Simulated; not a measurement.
# Cu2C4O12Co2, PBE: a self-consistent calculation at fixed positions

Program: an electronic-structure code (development build), plane waves with its own PAW datasets. The cell is a stack of two films. It was generated, and needn't be a real material.

## Input

Lengths are in Å, energies in eV and positions fractional. Keys for the starting density, mixing and convergence are left out.

```yaml
crystal:
  lattice:
    - [4.761667, 0.00021, -0.010345]
    - [-2.380625, 4.693882, 0.005631]
    - [-0.020615, 0.000922, 9.38918]
  atoms:
    - { symbol: Cu, position: [0.051625, 0.718111, 0.190232] }
    - { symbol: Cu, position: [0.760176, 0.131517, 0.42612] }
    - { symbol: C, position: [0.390684, 0.413046, 0.310099] }
    - { symbol: C, position: [0.714401, 0.022681, 0.047524] }
    - { symbol: O, position: [0.676208, 0.415483, 0.303588] }
    - { symbol: O, position: [0.278747, 0.482648, 0.159146] }
    - { symbol: O, position: [0.22578, 0.347275, 0.43043] }
    - { symbol: O, position: [0.425953, 0.029964, 0.059129] }
    - { symbol: O, position: [0.817564, 0.955825, 0.189108] }
    - { symbol: O, position: [0.272539, 0.893843, 0.402036] }
    - { symbol: Co, position: [0.087636, 0.62753, 0.705375] }
    - { symbol: Co, position: [0.418209, 0.266522, 0.923861] }
    - { symbol: C, position: [0.39809, 0.244617, 0.600081] }
    - { symbol: C, position: [0.749804, 0.952525, 0.817208] }
    - { symbol: O, position: [0.719047, 0.267721, 0.594165] }
    - { symbol: O, position: [0.459966, 0.583111, 0.593283] }
    - { symbol: O, position: [0.11506, 0.985176, 0.590414] }
    - { symbol: O, position: [0.467269, 0.928214, 0.827946] }
    - { symbol: O, position: [0.764205, 0.6878, 0.802147] }
    - { symbol: O, position: [0.018788, 0.225968, 0.832178] }
kpoints:
  mp_grid: { grid: [4, 4, 2], shift: [0.0, 0.0, 0.5] }
magnetization:
  spin_polarized: false
scf:
  occupations: { method: fermi_dirac }
  lower_state_search: "off"
hamiltonian:
  pseudopotentials: { kind: paw }
  xc: pbe
basis:
  ecutwfc: 420
```

## Result

- Free energy: -31287.1457 eV per cell, -1564.3573 eV per atom (its zero depends on the PAW datasets)
- Energy extrapolated to zero smearing: -31286.8371 eV per cell
- Valence electrons: 160
- k-points at the start of the run: 16
- Spin: not polarised

Electrons near each atom are the smooth valence density's integral over a sphere (radii in Å: Cu 1.40, C 1.06, O 0.95, Co 1.39). The spheres may overlap, only waves up to 11 Å⁻¹ are summed, and the values aren't ionic charges.

| Atom | Electrons |
|---|---|
| Cu 1 | 18.49 |
| Cu 2 | 18.96 |
| C 3 | 4.74 |
| C 4 | 4.04 |
| O 5 | 5.83 |
| O 6 | 5.54 |
| O 7 | 5.86 |
| O 8 | 5.81 |
| O 9 | 5.59 |
| O 10 | 5.37 |
| Co 11 | 16.43 |
| Co 12 | 16.68 |
| C 13 | 4.12 |
| C 14 | 4.96 |
| O 15 | 5.74 |
| O 16 | 5.45 |
| O 17 | 5.65 |
| O 18 | 5.91 |
| O 19 | 5.73 |
| O 20 | 5.72 |

Long-wave Fourier components of the smooth valence density, as its integral over the cell times exp(-iG·r), in electrons:

| h k l | d, Å | Re | Im |
|---|---|---|---|
| 0 0 1 | 9.389 | -7.32 | 0.42 |
| 0 0 2 | 4.695 | -11.6 | 3.79 |
| 0 1 0 | 4.694 | 4.84 | -7.94 |
| 1 0 0 | 4.247 | 4.08 | -5.73 |
| 1 -1 0 | 4.247 | -17.3 | -11.3 |
| 0 1 1 | 4.199 | 4.18 | 2.36 |
| 0 1 -1 | 4.198 | -1.45 | 11.3 |
| 1 -1 -1 | 3.875 | 11.2 | -16.1 |
| 1 0 -1 | 3.875 | -13.9 | -4.21 |
| 1 0 1 | 3.864 | -3.50 | -16.1 |
| 1 -1 1 | 3.863 | 11.1 | -10.3 |
| 0 1 2 | 3.320 | 52.7 | -24.3 |
| 0 1 -2 | 3.319 | -11.1 | -50.1 |
| 1 -1 -2 | 3.155 | 16.7 | 1.41 |

This state isn't known to be the ground state.
